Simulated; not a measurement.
# Y2Na2S4, PBE: a self-consistent calculation at fixed positions

Program: an electronic-structure code (development build), plane waves with its own PAW datasets. The cell is strained, with displaced atoms. It was generated, and needn't be a real material.

## Input

Lengths are in Å, energies in eV and positions fractional. Keys for the starting density, mixing and convergence are left out.

```yaml
crystal:
  lattice:
    - [6.188248, 3.445277, -0.051924]
    - [-2.033008, 3.393763, 0.075747]
    - [-2.15462, 1.207294, 6.458444]
  atoms:
    - { symbol: "Y", position: [0.254583, 0.243917, 0.496389] }
    - { symbol: "Y", position: [0.748718, 0.750587, 0.509042] }
    - { symbol: Na, position: [0.002698, 0.016998, 0.999068] }
    - { symbol: Na, position: [0.509825, 0.481267, 0.010067] }
    - { symbol: S, position: [0.112165, 0.644494, 0.732511] }
    - { symbol: S, position: [0.611898, 0.144366, 0.724875] }
    - { symbol: S, position: [0.374959, 0.870806, 0.275185] }
    - { symbol: S, position: [0.879091, 0.352225, 0.26046] }
kpoints:
  mp_grid: { grid: [3, 5, 3], shift: [0.5, 0.5, 0.0] }
magnetization:
  spin_polarized: false
scf:
  occupations: { method: fermi_dirac }
  lower_state_search: "off"
hamiltonian:
  pseudopotentials: { kind: paw }
  xc: pbe
basis:
  ecutwfc: 420
```

## Result

- Free energy: -14293.1440 eV per cell, -1786.6430 eV per atom (its zero depends on the PAW datasets)
- Energy extrapolated to zero smearing: -14293.1440 eV per cell
- Valence electrons: 64
- k-points at the start of the run: 23
- Spin: not polarised

Electrons near each atom are the smooth valence density's integral over a sphere (radii in Å: Y 1.40, Na 1.40, S 1.32). The spheres may overlap, only waves up to 11 Å⁻¹ are summed, and the values aren't ionic charges.

| Atom | Electrons |
|---|---|
| Y 1 | 8.86 |
| Y 2 | 8.84 |
| Na 3 | 8.30 |
| Na 4 | 8.28 |
| S 5 | 5.40 |
| S 6 | 5.44 |
| S 7 | 5.43 |
| S 8 | 5.39 |

Long-wave Fourier components of the smooth valence density, as its integral over the cell times exp(-iG·r), in electrons:

| h k l | d, Å | Re | Im |
|---|---|---|---|
| 1 0 0 | 6.944 | -0.20 | 0.27 |
| 0 0 1 | 6.408 | -4.00 | -0.20 |
| 1 0 -1 | 5.245 | 1.44 | 0.09 |
| 1 0 1 | 4.310 | 0.18 | 0.93 |
| 0 1 1 | 3.818 | -1.56 | -1.55 |
| 0 1 0 | 3.736 | 0.63 | -1.89 |
| 2 0 0 | 3.472 | 3.20 | -0.76 |
| 1 -1 -1 | 3.466 | 1.55 | -0.06 |
| 1 1 0 | 3.338 | 2.93 | -0.53 |
| 2 0 -1 | 3.337 | 12.7 | -1.50 |
| 1 -1 0 | 3.244 | 12.8 | -1.59 |
| 1 1 1 | 3.237 | 12.8 | -1.31 |
| 0 0 2 | 3.204 | 13.3 | -1.44 |
| 1 0 -2 | 3.152 | -1.85 | -0.49 |

This state isn't known to be the ground state.
